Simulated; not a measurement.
# O3PbTi, PBE with spin-orbit coupling: a self-consistent calculation at fixed positions

Program: an electronic-structure code (development build), plane waves with its own PAW datasets. The cell is strained, with displaced atoms. It was generated, and needn't be a real material.

## Input

Lengths are in Å, energies in eV and positions fractional. Keys for the starting density, mixing and convergence are left out.

```yaml
crystal:
  lattice:
    - [3.93323891, 0.02186593, -0.00199744]
    - [0.02186593, 3.9707449, -0.01635953]
    - [-0.00211558, -0.01732713, 4.20000556]
  atoms:
    - { symbol: O, position: [0.495414, 0.01161025, 0.60885685] }
    - { symbol: O, position: [0.9997714, 0.51587276, 0.61417283] }
    - { symbol: O, position: [0.50133972, 0.49087349, 0.11504477] }
    - { symbol: Pb, position: [0.00439427, 0.98842583, 0.99641676] }
    - { symbol: Ti, position: [0.51432013, 0.51300552, 0.52883984], spin: 1, spin_axis: [-0.0005, -0.00413, 0.99999] }
kpoints:
  mp_grid: { grid: [5, 5, 4], shift: [0.0, 0.5, 0.5] }
magnetization:
  noncollinear: true
  spin_orbit: true
scf:
  occupations: { method: gaussian, width: 0.1161 }
hamiltonian:
  pseudopotentials: { kind: paw_fr }
  xc: pbe
basis:
  ecutwfc: 420
```

## Result

- Free energy: -16150.8868 eV per cell, -3230.1774 eV per atom (its zero depends on the PAW datasets)
- Energy extrapolated to zero smearing: -16150.8868 eV per cell
- Valence electrons: 44
- k-points at the start of the run: 100
- Spin: spinor wavefunctions, with every site's spin moment under 0.01 μB

Electrons near each atom are the smooth valence density's integral over a sphere (radii in Å: O 0.95, Pb 1.40, Ti 1.40). The spheres may overlap, only waves up to 11 Å⁻¹ are summed, and the values aren't ionic charges.

| Atom | Electrons |
|---|---|
| O 1 | 5.67 |
| O 2 | 5.68 |
| O 3 | 5.69 |
| Pb 4 | 11.82 |
| Ti 5 | 11.98 |

Long-wave Fourier components of the smooth valence density, as the integral over the cell of the density times exp(-iG·r), in electrons:

| h k l | d, Å | Re | Im |
|---|---|---|---|
| 0 0 1 | 4.200 | -3.08 | 5.04 |
| 0 1 0 | 3.970 | -4.30 | 1.22 |
| 1 0 0 | 3.933 | -4.30 | 0.42 |
| 0 1 -1 | 2.897 | 11.0 | -2.02 |
| 0 1 1 | 2.873 | 10.2 | 1.37 |
| 1 0 -1 | 2.872 | 10.8 | -2.61 |
| 1 0 1 | 2.869 | 10.7 | 1.23 |
| 1 1 0 | 2.810 | 9.34 | -0.04 |
| 1 -1 0 | 2.779 | 9.32 | -1.89 |
| 1 1 -1 | 2.342 | 8.33 | 7.03 |
| 1 1 1 | 2.328 | 8.17 | -5.08 |
| 1 -1 1 | 2.323 | 8.41 | -6.09 |
| 1 -1 -1 | 2.312 | 7.67 | 5.85 |
| 0 0 2 | 2.100 | 10.9 | -11.2 |

This state isn't known to be the ground state.
